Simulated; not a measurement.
# Sb4Li4O8, PBE: a self-consistent calculation at fixed positions

Program: an electronic-structure code (development build), plane waves with its own PAW datasets. The cell is a slab in vacuum. It was generated, and needn't be a real material.

## Input

Lengths are in Å, energies in eV and positions fractional. Keys for the starting density, mixing and convergence are left out.

```yaml
crystal:
  lattice:
    - [4.436951, 0.0, 0.0]
    - [-2.204136, 5.235048, 0.0]
    - [0.0, 0.0, 24.09922491]
  atoms:
    - { symbol: Sb, position: [0.021368, 0.060196, 0.35515282] }
    - { symbol: Sb, position: [0.208037, 0.388735, 0.51886972] }
    - { symbol: Sb, position: [0.94272, 0.806008, 0.47185422] }
    - { symbol: Sb, position: [0.090804, 0.166068, 0.63591176] }
    - { symbol: Li, position: [0.611817, 0.231064, 0.43392181] }
    - { symbol: Li, position: [0.799789, 0.592549, 0.6034346] }
    - { symbol: Li, position: [0.336193, 0.635126, 0.39073369] }
    - { symbol: Li, position: [0.486483, 0.970085, 0.56539839] }
    - { symbol: O, position: [0.400575, 0.807785, 0.47887961] }
    - { symbol: O, position: [0.602197, 0.171645, 0.64729156] }
    - { symbol: O, position: [0.087319, 0.22668, 0.43329829] }
    - { symbol: O, position: [0.249721, 0.566117, 0.60430008] }
    - { symbol: O, position: [0.514077, 0.045085, 0.35270844] }
    - { symbol: O, position: [0.729888, 0.416024, 0.51426678] }
    - { symbol: O, position: [0.812786, 0.612569, 0.39182576] }
    - { symbol: O, position: [0.016479, 0.96654, 0.55738692] }
kpoints:
  mp_grid: { grid: [5, 4, 1], shift: [0.0, 0.0, 0.0] }
magnetization:
  spin_polarized: false
scf:
  occupations: { method: fermi_dirac }
  lower_state_search: "off"
hamiltonian:
  pseudopotentials: { kind: paw }
  xc: pbe
efield:
  axis: 3
  dipole_correction: true
  amplitude: 0.211
basis:
  ecutwfc: 420
```

## Result

- Free energy: -31295.5875 eV per cell, -1955.9742 eV per atom (its zero depends on the PAW datasets)
- Energy extrapolated to zero smearing: -31295.5783 eV per cell
- Valence electrons: 120
- k-points at the start of the run: 11
- Spin: not polarised

Electrons near each atom are the smooth valence density's integral over a sphere (radii in Å: Sb 1.40, Li 1.40, O 0.95). The spheres may overlap, only waves up to 11 Å⁻¹ are summed, and the values aren't ionic charges.

| Atom | Electrons |
|---|---|
| Sb 1 | 12.97 |
| Sb 2 | 13.07 |
| Sb 3 | 13.23 |
| Sb 4 | 12.99 |
| Li 5 | 3.01 |
| Li 6 | 2.78 |
| Li 7 | 2.76 |
| Li 8 | 2.90 |
| O 9 | 5.66 |
| O 10 | 5.55 |
| O 11 | 5.68 |
| O 12 | 5.57 |
| O 13 | 5.57 |
| O 14 | 5.66 |
| O 15 | 5.54 |
| O 16 | 5.66 |

Long-wave Fourier components of the smooth valence density, as its integral over the cell times exp(-iG·r), in electrons:

| h k l | d, Å | Re | Im |
|---|---|---|---|
| 0 0 1 | 24.099 | -97.7 | -2.21 |
| 0 0 2 | 12.050 | 46.4 | 2.46 |
| 0 0 3 | 8.033 | 0.23 | -0.98 |
| 0 0 4 | 6.025 | -16.7 | -0.09 |
| 0 1 0 | 5.235 | 13.5 | -12.7 |
| 0 1 1 | 5.116 | 2.40 | -0.83 |
| 0 1 -1 | 5.116 | -14.1 | 13.4 |
| 0 0 5 | 4.820 | 2.82 | -0.89 |
| 0 1 2 | 4.801 | -21.5 | 16.2 |
| 0 1 -2 | 4.801 | 1.33 | -1.33 |
| 0 1 3 | 4.386 | 28.5 | -21.2 |
| 0 1 -3 | 4.386 | 12.0 | -12.2 |
| 1 0 0 | 4.089 | 25.5 | -10.2 |
| 1 -1 0 | 4.081 | 19.1 | 4.75 |

This state isn't known to be the ground state.
